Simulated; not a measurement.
# Pb4I4F4, PBE: a self-consistent calculation at fixed positions

Program: an electronic-structure code (development build), plane waves with its own PAW datasets. The cell is a slab in vacuum. It was generated, and needn't be a real material.

## Input

Lengths are in Å, energies in eV and positions fractional. Keys for the starting density, mixing and convergence are left out.

```yaml
crystal:
  lattice:
    - [4.261773, 0.0, 0.0]
    - [-0.090686, 8.659062, 0.0]
    - [0.0, 0.0, 25.22748255]
  atoms:
    - { symbol: Pb, position: [0.167054, 0.150812, 0.46130926] }
    - { symbol: Pb, position: [0.125842, 0.105402, 0.61466738] }
    - { symbol: Pb, position: [0.704359, 0.827574, 0.36831894] }
    - { symbol: Pb, position: [0.680285, 0.793743, 0.51898952] }
    - { symbol: I, position: [0.202307, 0.607506, 0.45703834] }
    - { symbol: I, position: [0.138982, 0.620771, 0.61464953] }
    - { symbol: I, position: [0.762501, 0.352082, 0.37409682] }
    - { symbol: I, position: [0.6281, 0.300679, 0.53621318] }
    - { symbol: F, position: [0.295375, 0.963391, 0.37539666] }
    - { symbol: F, position: [0.222238, 0.949077, 0.51343161] }
    - { symbol: F, position: [0.697562, 0.938598, 0.44908644] }
    - { symbol: F, position: [0.729272, 0.934877, 0.63168106] }
kpoints:
  mp_grid: { grid: [4, 2, 1], shift: [0.0, 0.0, 0.0] }
magnetization:
  spin_polarized: false
scf:
  occupations: { method: fermi_dirac }
hamiltonian:
  pseudopotentials: { kind: paw }
  xc: pbe
basis:
  ecutwfc: 420
```

## Result

- Free energy: -80913.4316 eV per cell, -6742.7860 eV per atom (its zero depends on the PAW datasets)
- Energy extrapolated to zero smearing: -80913.4131 eV per cell
- Valence electrons: 152
- k-points at the start of the run: 6
- Spin: not polarised

Electrons near each atom are the smooth valence density's integral over a sphere (radii in Å: Pb 1.40, I 1.40, F 0.96). The spheres may overlap, only waves up to 11 Å⁻¹ are summed, and the values aren't ionic charges.

| Atom | Electrons |
|---|---|
| Pb 1 | 11.86 |
| Pb 2 | 11.73 |
| Pb 3 | 11.83 |
| Pb 4 | 11.91 |
| I 5 | 15.11 |
| I 6 | 15.05 |
| I 7 | 15.08 |
| I 8 | 15.09 |
| F 9 | 6.68 |
| F 10 | 6.71 |
| F 11 | 6.73 |
| F 12 | 6.61 |

Long-wave Fourier components of the smooth valence density, as the integral over the cell of the density times exp(-iG·r), in electrons:

| h k l | d, Å | Re | Im |
|---|---|---|---|
| 0 0 1 | 25.227 | -127 | -5.65 |
| 0 0 2 | 12.614 | 68.0 | 7.50 |
| 0 1 0 | 8.659 | 13.8 | 7.43 |
| 0 0 3 | 8.409 | -7.40 | -5.15 |
| 0 1 1 | 8.190 | -12.8 | -4.97 |
| 0 1 -1 | 8.190 | -9.67 | -6.21 |
| 0 1 2 | 7.139 | 6.43 | 1.07 |
| 0 1 -2 | 7.139 | 4.01 | 1.81 |
| 0 0 4 | 6.307 | -24.3 | 1.89 |
| 0 1 3 | 6.033 | 1.85 | 1.12 |
| 0 1 -3 | 6.033 | -1.63 | 2.83 |
| 0 1 4 | 5.098 | -7.52 | 0.06 |
| 0 1 -4 | 5.098 | 5.12 | -4.44 |
| 0 0 5 | 5.045 | 18.6 | -1.48 |

This state isn't known to be the ground state.
